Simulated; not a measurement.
# Hg4Se4Fe4Cl4, a composed functional: a self-consistent calculation at fixed positions

Program: an electronic-structure code (development build), plane waves with its own PAW datasets. The cell is a known structure type with other elements put in, at an estimated volume. It was generated, and needn't be a real material.

## Input

Lengths are in Å, energies in eV and positions fractional. Keys for the starting density, mixing and convergence are left out.

```yaml
crystal:
  lattice:
    - [6.87224094, 0.0, 0.0]
    - [0.0, 12.62355183, 0.0]
    - [0.0, 0.0, 4.20841112]
  atoms:
    - { symbol: Hg, position: [0.10824, 0.2606, 0.0] }
    - { symbol: Hg, position: [0.89176, 0.7394, 0.0] }
    - { symbol: Hg, position: [0.60824, 0.2394, 0.0] }
    - { symbol: Hg, position: [0.39176, 0.7606, 0.0] }
    - { symbol: Se, position: [0.3394, 0.1118, 0.0] }
    - { symbol: Se, position: [0.6606, 0.8882, 0.0] }
    - { symbol: Se, position: [0.8394, 0.3882, 0.0] }
    - { symbol: Se, position: [0.1606, 0.6118, 0.0] }
    - { symbol: Fe, position: [0.2445, 0.0461, 0.5] }
    - { symbol: Fe, position: [0.7555, 0.9539, 0.5] }
    - { symbol: Fe, position: [0.7445, 0.4539, 0.5] }
    - { symbol: Fe, position: [0.2555, 0.5461, 0.5] }
    - { symbol: Cl, position: [0.3545, 0.3767, 0.5] }
    - { symbol: Cl, position: [0.6455, 0.6233, 0.5] }
    - { symbol: Cl, position: [0.8545, 0.1233, 0.5] }
    - { symbol: Cl, position: [0.1455, 0.8767, 0.5] }
kpoints:
  mp_grid: { grid: [3, 2, 4], shift: [0.5, 0.0, 0.0] }
magnetization:
  spin_polarized: false
scf:
  occupations: { method: fermi_dirac }
  lower_state_search: "off"
hamiltonian:
  pseudopotentials: { kind: paw }
  xc: { exchange: { pbe: 0.53, b88: 0.47 }, correlation: lyp }
basis:
  ecutwfc: 420
```

## Result

- Free energy: -99435.7965 eV per cell, -6214.7373 eV per atom (its zero depends on the PAW datasets)
- Energy extrapolated to zero smearing: -99435.3278 eV per cell
- Valence electrons: 236
- k-points at the start of the run: 12
- Spin: not polarised

Electrons near each atom are the smooth valence density's integral over a sphere (radii in Å: Hg 1.40, Se 1.40, Fe 1.40, Cl 1.28). The spheres may overlap, only waves up to 11 Å⁻¹ are summed, and the values aren't ionic charges.

| Atom | Electrons |
|---|---|
| Hg 1 | 18.68 |
| Hg 2 | 18.68 |
| Hg 3 | 18.68 |
| Hg 4 | 18.68 |
| Se 5 | 15.30 |
| Se 6 | 15.30 |
| Se 7 | 15.30 |
| Se 8 | 15.30 |
| Fe 9 | 15.55 |
| Fe 10 | 15.55 |
| Fe 11 | 15.55 |
| Fe 12 | 15.55 |
| Cl 13 | 6.23 |
| Cl 14 | 6.23 |
| Cl 15 | 6.23 |
| Cl 16 | 6.23 |

Long-wave Fourier components of the smooth valence density, as its integral over the cell times exp(-iG·r), in electrons:

| h k l | d, Å | Re | Im |
|---|---|---|---|
| 0 2 0 | 6.312 | -11.1 | 0.00 |
| 1 1 0 | 6.036 | -14.7 | 0.00 |
| 1 -1 0 | 6.036 | -14.7 | 0.00 |
| 1 2 0 | 4.649 | -52.5 | 0.00 |
| 1 -2 0 | 4.649 | 52.5 | 0.00 |
| 0 0 1 | 4.208 | 40.5 | 0.00 |
| 1 3 0 | 3.589 | 15.6 | 0.00 |
| 1 -3 0 | 3.589 | 15.6 | 0.00 |
| 0 2 1 | 3.502 | -89.3 | 0.00 |
| 0 2 -1 | 3.502 | -89.3 | 0.00 |
| 1 1 1 | 3.452 | -30.7 | 0.00 |
| 1 1 -1 | 3.452 | -30.7 | 0.00 |
| 1 -1 1 | 3.452 | -30.7 | 0.00 |
| 1 -1 -1 | 3.452 | -30.7 | 0.00 |

This state isn't known to be the ground state.
